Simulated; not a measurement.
# CaMoO2, PBE: a self-consistent calculation at fixed positions

Program: an electronic-structure code (development build), plane waves with its own PAW datasets. The cell is a known structure type with other elements put in, then strained and with its atoms displaced. It was generated, and needn't be a real material.

## Input

Lengths are in Å, energies in eV and positions fractional. Keys for the starting density, mixing and convergence are left out.

```yaml
crystal:
  lattice:
    - [0.863768, -3.034814, 0.006229]
    - [-0.005729, 1.640655, -2.767017]
    - [5.058699, 3.034449, 0.005963]
  atoms:
    - { symbol: Ca, position: [0.007853, 0.940591, 0.01541] }
    - { symbol: Mo, position: [0.488129, 0.560779, 0.496067] }
    - { symbol: O, position: [0.25741, 0.779567, 0.676702] }
    - { symbol: O, position: [0.834007, 0.182539, 0.335796] }
kpoints:
  mp_grid: { grid: [7, 6, 3], shift: [0.5, 0.5, 0.5] }
magnetization:
  spin_polarized: false
scf:
  occupations: { method: fermi_dirac }
  lower_state_search: "off"
hamiltonian:
  pseudopotentials: { kind: paw }
  xc: pbe
basis:
  ecutwfc: 420
```

## Result

- Free energy: -7907.4513 eV per cell, -1976.8628 eV per atom (its zero depends on the PAW datasets)
- Energy extrapolated to zero smearing: -7907.4106 eV per cell
- Valence electrons: 36
- k-points at the start of the run: 63
- Spin: not polarised

Electrons near each atom are the smooth valence density's integral over a sphere (radii in Å: Ca 1.40, Mo 1.40, O 0.95). The spheres may overlap, only waves up to 11 Å⁻¹ are summed, and the values aren't ionic charges.

| Atom | Electrons |
|---|---|
| Ca 1 | 8.67 |
| Mo 2 | 13.57 |
| O 3 | 5.78 |
| O 4 | 5.85 |

Long-wave Fourier components of the smooth valence density, as its integral over the cell times exp(-iG·r), in electrons:

| h k l | d, Å | Re | Im |
|---|---|---|---|
| 0 0 1 | 5.626 | -8.69 | -0.89 |
| 0 0 2 | 2.813 | 7.71 | -0.32 |
| 0 1 0 | 2.765 | 0.76 | 4.95 |
| 1 0 0 | 2.712 | 0.06 | -1.39 |
| 1 -1 -1 | 2.711 | -1.81 | -4.43 |
| 0 1 1 | 2.651 | 3.25 | -1.66 |
| 1 -1 0 | 2.624 | 4.16 | 3.68 |
| 1 0 -1 | 2.608 | 4.09 | 2.51 |
| 0 1 -1 | 2.340 | 14.1 | 0.54 |
| 1 0 1 | 2.305 | 14.8 | -1.78 |
| 1 -1 -2 | 2.294 | 15.5 | -0.82 |
| 0 1 2 | 2.147 | 3.39 | 2.57 |
| 1 -1 1 | 2.144 | 4.29 | -6.76 |
| 1 0 -2 | 2.126 | 3.33 | -0.54 |

This state isn't known to be the ground state.
